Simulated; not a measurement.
# Te2Dy6Fe, PBE: a self-consistent calculation at fixed positions

Program: an electronic-structure code (development build), plane waves with its own PAW datasets. The cell is strained, with displaced atoms. It was generated, and needn't be a real material.

## Input

Lengths are in Å, energies in eV and positions fractional. Keys for the starting density, mixing and convergence are left out.

```yaml
crystal:
  lattice:
    - [8.242046, 0.015494, 0.028422]
    - [-4.107604, 7.290842, -0.037298]
    - [0.013841, -0.012982, 3.953097]
  atoms:
    - { symbol: Te, position: [0.31729, 0.658073, 0.004743] }
    - { symbol: Te, position: [0.666977, 0.325011, 0.017779] }
    - { symbol: Dy, position: [0.596945, 0.00765, 0.495501] }
    - { symbol: Dy, position: [0.404642, 0.389447, 0.504099] }
    - { symbol: Dy, position: [0.995193, 0.592582, 0.538096] }
    - { symbol: Fe, position: [0.00812, 0.016343, 0.510293] }
    - { symbol: Dy, position: [0.231028, 0.994282, 0.006294] }
    - { symbol: Dy, position: [0.77259, 0.777403, 0.029308] }
    - { symbol: Dy, position: [0.014115, 0.24925, 0.947157] }
kpoints:
  mp_grid: { grid: [3, 3, 5], shift: [0.0, 0.0, 0.0] }
magnetization:
  spin_polarized: false
scf:
  occupations: { method: fermi_dirac }
  lower_state_search: "off"
hamiltonian:
  pseudopotentials: { kind: paw }
  xc: pbe
basis:
  ecutwfc: 420
```

## Result

- Free energy: -82057.0501 eV per cell, -9117.4500 eV per atom (its zero depends on the PAW datasets)
- Energy extrapolated to zero smearing: -82054.8428 eV per cell
- Valence electrons: 168
- k-points at the start of the run: 23
- Spin: not polarised

Electrons near each atom are the smooth valence density's integral over a sphere (radii in Å: Te 1.40, Dy 1.40, Fe 1.40). The spheres may overlap, only waves up to 11 Å⁻¹ are summed, and the values aren't ionic charges.

| Atom | Electrons |
|---|---|
| Te 1 | 14.24 |
| Te 2 | 14.27 |
| Dy 3 | 17.91 |
| Dy 4 | 17.92 |
| Dy 5 | 17.93 |
| Fe 6 | 15.68 |
| Dy 7 | 18.01 |
| Dy 8 | 17.97 |
| Dy 9 | 18.05 |

Long-wave Fourier components of the smooth valence density, as the integral over the cell of the density times exp(-iG·r), in electrons:

| h k l | d, Å | Re | Im |
|---|---|---|---|
| 0 1 0 | 7.298 | 11.1 | -4.47 |
| 1 0 0 | 7.188 | 13.2 | -2.40 |
| 1 -1 0 | 7.165 | 8.69 | -1.13 |
| 1 1 0 | 4.197 | 2.36 | 6.91 |
| 1 -2 0 | 4.183 | 7.01 | 4.58 |
| 2 -1 0 | 4.121 | 6.71 | -2.37 |
| 0 0 1 | 3.953 | 9.15 | 4.29 |
| 0 2 0 | 3.649 | 10.5 | 1.52 |
| 2 0 0 | 3.594 | 10.7 | -3.68 |
| 2 -2 0 | 3.583 | 14.8 | 0.35 |
| 0 1 -1 | 3.485 | -3.21 | 6.64 |
| 1 -1 1 | 3.475 | -2.37 | -1.73 |
| 1 0 1 | 3.468 | 7.65 | 7.10 |
| 0 1 1 | 3.466 | 6.26 | 0.85 |

This state isn't known to be the ground state. Spin polarisation was switched off, and a magnetic state may lie much lower.
